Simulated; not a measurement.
# Mg2Sb2Ba, PBE: a self-consistent calculation at fixed positions

Program: an electronic-structure code (development build), plane waves with its own PAW datasets. The cell is strained, with displaced atoms. It was generated, and needn't be a real material.

## Input

Lengths are in Å, energies in eV and positions fractional. Keys for the starting density, mixing and convergence are left out.

```yaml
crystal:
  lattice:
    - [2.251468, 3.93455, 0.091564]
    - [-2.334641, 3.982569, 0.131524]
    - [-0.067858, 0.218717, 7.758872]
  atoms:
    - { symbol: Mg, position: [0.301019, 0.316016, 0.624141] }
    - { symbol: Mg, position: [0.663246, 0.702, 0.386427] }
    - { symbol: Sb, position: [0.268828, 0.412578, 0.256681] }
    - { symbol: Sb, position: [0.629856, 0.623988, 0.775927] }
    - { symbol: Ba, position: [0.016418, 0.972598, 0.989457] }
kpoints:
  mp_grid: { grid: [5, 5, 3], shift: [0.5, 0.5, 0.0] }
magnetization:
  spin_polarized: false
scf:
  occupations: { method: fermi_dirac }
  lower_state_search: "off"
hamiltonian:
  pseudopotentials: { kind: paw }
  xc: pbe
basis:
  ecutwfc: 420
```

## Result

- Free energy: -22768.4576 eV per cell, -4553.6915 eV per atom (its zero depends on the PAW datasets)
- Energy extrapolated to zero smearing: -22768.4574 eV per cell
- Valence electrons: 60
- k-points at the start of the run: 38
- Spin: not polarised

Electrons near each atom are the smooth valence density's integral over a sphere (radii in Å: Mg 1.40, Sb 1.40, Ba 1.40). The spheres may overlap, only waves up to 11 Å⁻¹ are summed, and the values aren't ionic charges.

| Atom | Electrons |
|---|---|
| Mg 1 | 8.94 |
| Mg 2 | 8.97 |
| Sb 3 | 13.34 |
| Sb 4 | 13.36 |
| Ba 5 | 7.52 |

Long-wave Fourier components of the smooth valence density, as its integral over the cell times exp(-iG·r), in electrons:

| h k l | d, Å | Re | Im |
|---|---|---|---|
| 0 0 1 | 7.749 | -3.70 | 0.82 |
| 0 1 0 | 4.002 | -17.6 | 3.19 |
| 1 1 0 | 3.953 | -10.7 | -1.27 |
| 1 0 0 | 3.932 | -10.2 | -4.17 |
| 0 0 2 | 3.874 | -14.8 | 4.96 |
| 0 1 1 | 3.619 | 4.74 | 2.84 |
| 1 1 1 | 3.604 | 24.7 | 2.61 |
| 1 0 1 | 3.526 | -0.03 | -3.08 |
| 0 1 -1 | 3.495 | 10.0 | 0.47 |
| 1 0 -1 | 3.487 | 15.8 | 5.85 |
| 1 1 -1 | 3.444 | 0.49 | -4.57 |
| 1 1 2 | 2.848 | 17.9 | 0.53 |
| 0 1 2 | 2.845 | 1.20 | -1.25 |
| 1 0 2 | 2.779 | -4.73 | 0.08 |

This state isn't known to be the ground state.
